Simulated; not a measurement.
# NaAl, PBE: a self-consistent calculation at fixed positions

Program: an electronic-structure code (development build), plane waves with its own PAW datasets. The cell is a known structure type with other elements put in, then strained and with its atoms displaced. It was generated, and needn't be a real material.

## Input

Lengths are in Å, energies in eV and positions fractional. Keys for the starting density, mixing and convergence are left out.

```yaml
crystal:
  lattice:
    - [0.02948, 2.656927, 2.634747]
    - [2.667021, 0.010537, 2.65369]
    - [2.671538, 2.680386, 0.006021]
  atoms:
    - { symbol: Na, position: [0.92272, 0.053451, 0.013757] }
    - { symbol: Al, position: [0.509902, 0.408632, 0.514346] }
kpoints:
  mp_grid: { grid: [6, 6, 6], shift: [0.0, 0.5, 0.0] }
magnetization:
  spin_polarized: false
scf:
  occupations: { method: fermi_dirac }
  lower_state_search: "off"
hamiltonian:
  pseudopotentials: { kind: paw }
  xc: pbe
basis:
  ecutwfc: 420
```

## Result

- Free energy: -2021.3287 eV per cell, -1010.6644 eV per atom (its zero depends on the PAW datasets)
- Energy extrapolated to zero smearing: -2021.3135 eV per cell
- Valence electrons: 12
- k-points at the start of the run: 108
- Spin: not polarised

Electrons near each atom are the smooth valence density's integral over a sphere (radii in Å: Na 1.40, Al 1.40). The spheres may overlap, only waves up to 11 Å⁻¹ are summed, and the values aren't ionic charges.

| Atom | Electrons |
|---|---|
| Na 1 | 8.74 |
| Al 2 | 1.93 |

Long-wave Fourier components of the smooth valence density, as its integral over the cell times exp(-iG·r), in electrons:

| h k l | d, Å | Re | Im |
|---|---|---|---|
| 1 1 1 | 3.081 | 6.20 | 0.21 |
| 0 0 1 | 3.072 | 6.14 | -0.53 |
| 0 1 0 | 3.065 | 5.88 | -2.48 |
| 1 0 0 | 3.036 | 5.39 | 3.13 |
| 1 0 1 | 2.663 | 5.95 | 2.38 |
| 0 1 1 | 2.654 | 5.86 | -2.43 |
| 1 1 0 | 2.641 | 6.31 | 1.03 |
| 1 1 2 | 1.892 | 4.99 | -0.15 |
| 1 2 1 | 1.881 | 4.82 | -1.45 |
| 0 1 -1 | 1.880 | 4.82 | -1.31 |
| 2 1 1 | 1.871 | 4.20 | 2.59 |
| 1 -1 0 | 1.868 | 3.35 | 3.75 |
| 1 0 -1 | 1.863 | 4.12 | 2.72 |
| 1 0 2 | 1.611 | 4.26 | 1.31 |

This state isn't known to be the ground state.
